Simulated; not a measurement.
# La3Pt3In3, PBEsol: a self-consistent calculation at fixed positions

Program: an electronic-structure code (development build), plane waves with its own PAW datasets. The cell is a known structure type with other elements put in, at an estimated volume. It was generated, and needn't be a real material.

## Input

Lengths are in Å, energies in eV and positions fractional. Keys for the starting density, mixing and convergence are left out.

```yaml
crystal:
  lattice:
    - [3.869737, 6.702578, 0.0]
    - [-3.869737, 6.702578, 0.0]
    - [0.0, 0.0, 3.999432]
  atoms:
    - { symbol: La, position: [0.59365, 0.40635, 0.0] }
    - { symbol: La, position: [0.40635, 0.0, 0.0] }
    - { symbol: La, position: [0.0, 0.59365, 0.0] }
    - { symbol: Pt, position: [0.0, 0.0, 0.0] }
    - { symbol: In, position: [0.2589, 0.7411, 0.5] }
    - { symbol: In, position: [0.7411, 0.0, 0.5] }
    - { symbol: In, position: [0.0, 0.2589, 0.5] }
    - { symbol: Pt, position: [0.3333, 0.3334, 0.5] }
    - { symbol: Pt, position: [0.6667, 0.6666, 0.5] }
kpoints:
  mp_grid: { grid: [3, 3, 5], shift: [0.0, 0.0, 0.0] }
magnetization:
  spin_polarized: false
scf:
  occupations: { method: fermi_dirac }
  lower_state_search: "off"
hamiltonian:
  pseudopotentials: { kind: paw }
  xc: pbesol
basis:
  ecutwfc: 420
```

## Result

- Free energy: -72220.3270 eV per cell, -8024.4808 eV per atom (its zero depends on the PAW datasets)
- Energy extrapolated to zero smearing: -72220.2439 eV per cell
- Valence electrons: 126
- k-points at the start of the run: 12
- Spin: not polarised

Electrons near each atom are the smooth valence density's integral over a sphere (radii in Å: La 1.40, Pt 1.40, In 1.40). The spheres may overlap, only waves up to 11 Å⁻¹ are summed, and the values aren't ionic charges.

| Atom | Electrons |
|---|---|
| La 1 | 8.28 |
| La 2 | 8.28 |
| La 3 | 8.28 |
| Pt 4 | 17.01 |
| In 5 | 11.60 |
| In 6 | 11.60 |
| In 7 | 11.60 |
| Pt 8 | 17.02 |
| Pt 9 | 17.02 |

Long-wave Fourier components of the smooth valence density, as its integral over the cell times exp(-iG·r), in electrons:

| h k l | d, Å | Re | Im |
|---|---|---|---|
| 0 1 0 | 6.703 | 4.38 | 0.00 |
| 1 1 0 | 6.703 | 4.39 | 0.00 |
| 1 0 0 | 6.703 | 4.39 | 0.00 |
| 0 0 1 | 3.999 | -23.6 | 0.00 |
| 1 2 0 | 3.870 | 22.1 | 7.61 |
| 1 -1 0 | 3.870 | 22.1 | 7.61 |
| 2 1 0 | 3.870 | 22.1 | -7.61 |
| 0 1 1 | 3.434 | 13.7 | 0.00 |
| 0 1 -1 | 3.434 | 13.7 | 0.00 |
| 1 1 1 | 3.434 | 13.7 | 0.00 |
| 1 1 -1 | 3.434 | 13.7 | 0.00 |
| 1 0 1 | 3.434 | 13.7 | 0.00 |
| 1 0 -1 | 3.434 | 13.7 | 0.00 |
| 0 2 0 | 3.351 | 0.28 | 0.00 |

This state isn't known to be the ground state.
